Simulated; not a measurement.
# S2P2Tb2, a composed functional: a self-consistent calculation at fixed positions

Program: an electronic-structure code (development build), plane waves with its own PAW datasets. The cell is a known structure type with other elements put in, then strained and with its atoms displaced. It was generated, and needn't be a real material.

## Input

Lengths are in Å, energies in eV and positions fractional. Keys for the starting density, mixing and convergence are left out.

```yaml
crystal:
  lattice:
    - [3.949648, -0.036143, 0.003175]
    - [-0.036143, 4.017633, -0.052513]
    - [0.005699, -0.094252, 7.038819]
  atoms:
    - { symbol: S, position: [0.266964, 0.290709, 0.651212] }
    - { symbol: S, position: [0.833955, 0.747135, 0.375734] }
    - { symbol: P, position: [0.711495, 0.236501, 0.013405] }
    - { symbol: P, position: [0.253796, 0.770802, 0.022897] }
    - { symbol: Tb, position: [0.265199, 0.304108, 0.214701] }
    - { symbol: Tb, position: [0.722273, 0.784953, 0.786028] }
kpoints:
  mp_grid: { grid: [5, 5, 3], shift: [0.0, 0.0, 0.0] }
magnetization:
  spin_polarized: false
scf:
  occupations: { method: fermi_dirac }
  lower_state_search: "off"
hamiltonian:
  pseudopotentials: { kind: paw }
  xc: { exchange: { rpw86: 0.32, b88: 0.68 }, correlation: pbesol }
basis:
  ecutwfc: 420
```

## Result

- Free energy: -23340.2119 eV per cell, -3890.0353 eV per atom (its zero depends on the PAW datasets)
- Energy extrapolated to zero smearing: -23339.6144 eV per cell
- Valence electrons: 60
- k-points at the start of the run: 38
- Spin: not polarised

Electrons near each atom are the smooth valence density's integral over a sphere (radii in Å: S 1.32, P 1.39, Tb 1.40). The spheres may overlap, only waves up to 11 Å⁻¹ are summed, and the values aren't ionic charges.

| Atom | Electrons |
|---|---|
| S 1 | 5.22 |
| S 2 | 5.21 |
| P 3 | 5.00 |
| P 4 | 4.94 |
| Tb 5 | 17.45 |
| Tb 6 | 17.18 |

Long-wave Fourier components of the smooth valence density, as its integral over the cell times exp(-iG·r), in electrons:

| h k l | d, Å | Re | Im |
|---|---|---|---|
| 0 0 1 | 7.037 | 9.12 | -0.41 |
| 0 1 0 | 4.016 | -2.07 | 0.53 |
| 1 0 0 | 3.949 | -3.01 | -0.76 |
| 0 1 -1 | 3.528 | 19.9 | -6.72 |
| 0 0 2 | 3.518 | -19.8 | -0.83 |
| 0 1 1 | 3.449 | -18.3 | 5.89 |
| 1 0 1 | 3.446 | -22.7 | -2.52 |
| 1 0 -1 | 3.442 | 17.9 | 2.19 |
| 1 -1 0 | 2.842 | 22.3 | 5.71 |
| 1 1 0 | 2.791 | -22.0 | 7.38 |
| 0 1 -2 | 2.682 | 14.5 | -2.65 |
| 1 -1 1 | 2.653 | -3.13 | 2.00 |
| 1 0 2 | 2.629 | -10.7 | 1.81 |
| 1 0 -2 | 2.625 | 15.1 | -0.18 |

This state isn't known to be the ground state.
